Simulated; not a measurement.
# V2F8Na2, a composed functional: a self-consistent calculation at fixed positions

Program: an electronic-structure code (development build), plane waves with its own PAW datasets. The cell is a known structure type with other elements put in, at an estimated volume. It was generated, and needn't be a real material.

## Input

Lengths are in Å, energies in eV and positions fractional. Keys for the starting density, mixing and convergence are left out.

```yaml
crystal:
  lattice:
    - [0.0, 5.45584078, 0.0]
    - [5.45584078, 0.0, 0.0]
    - [2.72791989, 2.72791989, -5.25099426]
  atoms:
    - { symbol: V, position: [0.5, 0.0, 0.0] }
    - { symbol: V, position: [0.0, 0.5, 0.0] }
    - { symbol: F, position: [0.8043, 0.3043, 0.752] }
    - { symbol: F, position: [0.3043, 0.4437, 0.752] }
    - { symbol: F, position: [0.4437, 0.9437, 0.752] }
    - { symbol: F, position: [0.9437, 0.8043, 0.752] }
    - { symbol: F, position: [0.6957, 0.5563, 0.248] }
    - { symbol: F, position: [0.1957, 0.6957, 0.248] }
    - { symbol: F, position: [0.0563, 0.1957, 0.248] }
    - { symbol: F, position: [0.5563, 0.0563, 0.248] }
    - { symbol: Na, position: [0.25, 0.25, 0.5] }
    - { symbol: Na, position: [0.75, 0.75, 0.5] }
kpoints:
  mp_grid: { grid: [4, 4, 4], shift: [0.0, 0.0, 0.0] }
magnetization:
  spin_polarized: false
scf:
  occupations: { method: fermi_dirac }
  lower_state_search: "off"
hamiltonian:
  pseudopotentials: { kind: paw }
  xc: { exchange: { slater: 0.36, pbe: 0.64 }, correlation: lyp }
basis:
  ecutwfc: 420
```

## Result

- Free energy: -15138.7103 eV per cell, -1261.5592 eV per atom (its zero depends on the PAW datasets)
- Energy extrapolated to zero smearing: -15138.3681 eV per cell
- Valence electrons: 100
- k-points at the start of the run: 13
- Spin: not polarised

Electrons near each atom are the smooth valence density's integral over a sphere (radii in Å: V 1.40, F 0.96, Na 1.40). The spheres may overlap, only waves up to 11 Å⁻¹ are summed, and the values aren't ionic charges.

| Atom | Electrons |
|---|---|
| V 1 | 12.57 |
| V 2 | 12.57 |
| F 3 | 6.68 |
| F 4 | 6.68 |
| F 5 | 6.68 |
| F 6 | 6.68 |
| F 7 | 6.68 |
| F 8 | 6.68 |
| F 9 | 6.68 |
| F 10 | 6.68 |
| Na 11 | 8.34 |
| Na 12 | 8.34 |

Long-wave Fourier components of the smooth valence density, as its integral over the cell times exp(-iG·r), in electrons:

| h k l | d, Å | Re | Im |
|---|---|---|---|
| 0 0 1 | 5.251 | 6.19 | 0.00 |
| 1 1 1 | 3.858 | -13.1 | 0.00 |
| 1 -1 0 | 3.858 | -13.1 | 0.00 |
| 1 1 0 | 3.109 | -30.3 | 0.00 |
| 1 1 2 | 3.109 | -30.3 | 0.00 |
| 1 -1 1 | 3.109 | -30.3 | 0.00 |
| 1 -1 -1 | 3.109 | -30.3 | 0.00 |
| 0 2 1 | 2.728 | 1.60 | 0.00 |
| 2 0 1 | 2.728 | 1.60 | 0.00 |
| 0 0 2 | 2.626 | -12.9 | 0.00 |
| 0 2 0 | 2.421 | 1.47 | 0.00 |
| 0 2 2 | 2.421 | 1.47 | 0.00 |
| 2 0 0 | 2.421 | 1.47 | 0.00 |
| 2 0 2 | 2.421 | 1.47 | 0.00 |

This state isn't known to be the ground state.
